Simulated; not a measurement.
# Sn2Al2Sr3, PBE: a self-consistent calculation at fixed positions

Program: an electronic-structure code (development build), plane waves with its own PAW datasets. The cell is a slab in vacuum. It was generated, and needn't be a real material.

## Input

Lengths are in Å, energies in eV and positions fractional. Keys for the starting density, mixing and convergence are left out.

```yaml
crystal:
  lattice:
    - [4.531876, 0.0, 0.0]
    - [-2.289122, -10.333327, 0.0]
    - [0.0, 0.0, 14.483838]
  atoms:
    - { symbol: Sn, position: [0.68837, 0.353732, 0.211531] }
    - { symbol: Sn, position: [0.425135, 0.823369, 0.305956] }
    - { symbol: Al, position: [0.110568, 0.207781, 0.236521] }
    - { symbol: Al, position: [0.970667, 0.966231, 0.280365] }
    - { symbol: Sr, position: [0.524858, 0.029993, 0.097182] }
    - { symbol: Sr, position: [0.841327, 0.685116, 0.153318] }
    - { symbol: Sr, position: [0.209476, 0.3777, 0.025497] }
kpoints:
  mp_grid: { grid: [4, 2, 1], shift: [0.0, 0.0, 0.0] }
magnetization:
  spin_polarized: false
scf:
  occupations: { method: fermi_dirac }
  lower_state_search: "off"
hamiltonian:
  pseudopotentials: { kind: paw }
  xc: pbe
basis:
  ecutwfc: 420
```

## Result

- Free energy: -23754.5603 eV per cell, -3393.5086 eV per atom (its zero depends on the PAW datasets)
- Energy extrapolated to zero smearing: -23754.4336 eV per cell
- Valence electrons: 64
- k-points at the start of the run: 6
- Spin: not polarised

Electrons near each atom are the smooth valence density's integral over a sphere (radii in Å: Sn 1.40, Al 1.40, Sr 1.40). The spheres may overlap, only waves up to 11 Å⁻¹ are summed, and the values aren't ionic charges.

| Atom | Electrons |
|---|---|
| Sn 1 | 12.25 |
| Sn 2 | 12.24 |
| Al 3 | 1.94 |
| Al 4 | 1.97 |
| Sr 5 | 7.96 |
| Sr 6 | 7.96 |
| Sr 7 | 7.95 |

Long-wave Fourier components of the smooth valence density, as its integral over the cell times exp(-iG·r), in electrons:

| h k l | d, Å | Re | Im |
|---|---|---|---|
| 0 0 1 | 14.484 | 20.7 | -46.5 |
| 0 1 0 | 10.333 | -0.06 | -0.30 |
| 0 1 1 | 8.412 | -1.76 | -11.3 |
| 0 1 -1 | 8.412 | -8.99 | -7.68 |
| 0 0 2 | 7.242 | -17.4 | -15.8 |
| 0 1 2 | 5.931 | -10.1 | -1.42 |
| 0 1 -2 | 5.931 | 6.74 | -11.3 |
| 0 2 0 | 5.167 | -7.88 | 19.1 |
| 0 2 1 | 4.866 | 18.1 | 10.4 |
| 0 2 -1 | 4.866 | -10.2 | -8.05 |
| 0 0 3 | 4.828 | 0.02 | 4.93 |
| 1 -1 0 | 4.429 | -11.1 | -2.08 |
| 1 0 0 | 4.425 | -12.4 | 4.67 |
| 0 1 3 | 4.374 | 6.06 | 0.70 |

This state isn't known to be the ground state.
